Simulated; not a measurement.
# Sn3NiSr, r2SCAN +U with spin-orbit coupling: a self-consistent calculation at fixed positions

Program: an electronic-structure code (development build), plane waves with its own PAW datasets. The cell is strained, with displaced atoms. It was generated, and needn't be a real material.

## Input

Lengths are in Å, energies in eV and positions fractional. Keys for the starting density, mixing and convergence are left out.

```yaml
crystal:
  lattice:
    - [0.008888, 4.693056, 0.016282]
    - [4.764707, 0.008888, -0.119204]
    - [2.523605, 2.332285, -5.877252]
  atoms:
    - { symbol: Sn, position: [0.777796, 0.265823, 0.495278] }
    - { symbol: Sn, position: [0.25152, 0.772875, 0.482853] }
    - { symbol: Sn, position: [0.427826, 0.418074, 0.143527] }
    - { symbol: Ni, position: [0.681039, 0.645063, 0.679791], spin: 2, spin_axis: [0.37068, 0.34258, -0.86327] }
    - { symbol: Sr, position: [0.990757, 0.997329, 0.995987] }
kpoints:
  mp_grid: { grid: [4, 4, 3], shift: [0.0, 0.5, 0.5] }
magnetization:
  noncollinear: true
  spin_orbit: true
scf:
  occupations: { method: fermi_dirac }
hamiltonian:
  pseudopotentials: { kind: paw_fr }
  xc: r2scan
  hubbard:
    projectors: all-electron-ortho-atomic
    sites: [{ species: Ni, l: d, u: 5.61, j: 0.5 }]
basis:
  ecutwfc: 500
```

## Result

- Free energy: -27479.6064 eV per cell, -5495.9213 eV per atom (its zero depends on the PAW datasets)
- Energy extrapolated to zero smearing: -27479.5758 eV per cell
- Valence electrons: 70
- k-points at the start of the run: 48
- Spin: spinor wavefunctions, with every site's spin moment under 0.01 μB

Electrons near each atom are the smooth valence density's integral over a sphere (radii in Å: Sn 1.40, Ni 1.38, Sr 1.40). The spheres may overlap, only waves up to 11 Å⁻¹ are summed, and the values aren't ionic charges.

| Atom | Electrons |
|---|---|
| Sn 1 | 12.26 |
| Sn 2 | 12.27 |
| Sn 3 | 12.28 |
| Ni 4 | 17.71 |
| Sr 5 | 7.98 |

Eigenvalues of the Hubbard occupation matrices (spin and orbital together):

- Ni 4 3d: 0.88 0.88 0.92 0.92 0.92 0.92 0.93 0.93 0.94 0.94

Long-wave Fourier components of the smooth valence density, as the integral over the cell of the density times exp(-iG·r), in electrons:

| h k l | d, Å | Re | Im |
|---|---|---|---|
| 0 0 1 | 5.820 | -15.7 | 4.37 |
| 0 1 1 | 4.483 | -10.2 | -9.88 |
| 1 0 0 | 4.363 | -7.93 | 9.97 |
| 1 0 1 | 4.342 | -15.7 | -6.95 |
| 0 1 0 | 4.333 | -11.9 | 7.35 |
| 1 1 1 | 3.349 | 10.8 | 3.15 |
| 1 -1 0 | 3.335 | 10.3 | -4.09 |
| 0 1 2 | 3.082 | 15.4 | 7.96 |
| 1 0 -1 | 3.001 | 15.9 | -7.86 |
| 1 0 2 | 2.981 | 18.6 | 5.08 |
| 1 -1 -1 | 2.944 | 17.3 | -5.27 |
| 1 1 2 | 2.940 | 20.3 | 5.92 |
| 0 1 -1 | 2.939 | 15.6 | -4.85 |
| 0 0 2 | 2.910 | 9.55 | -15.8 |

This state isn't known to be the ground state.
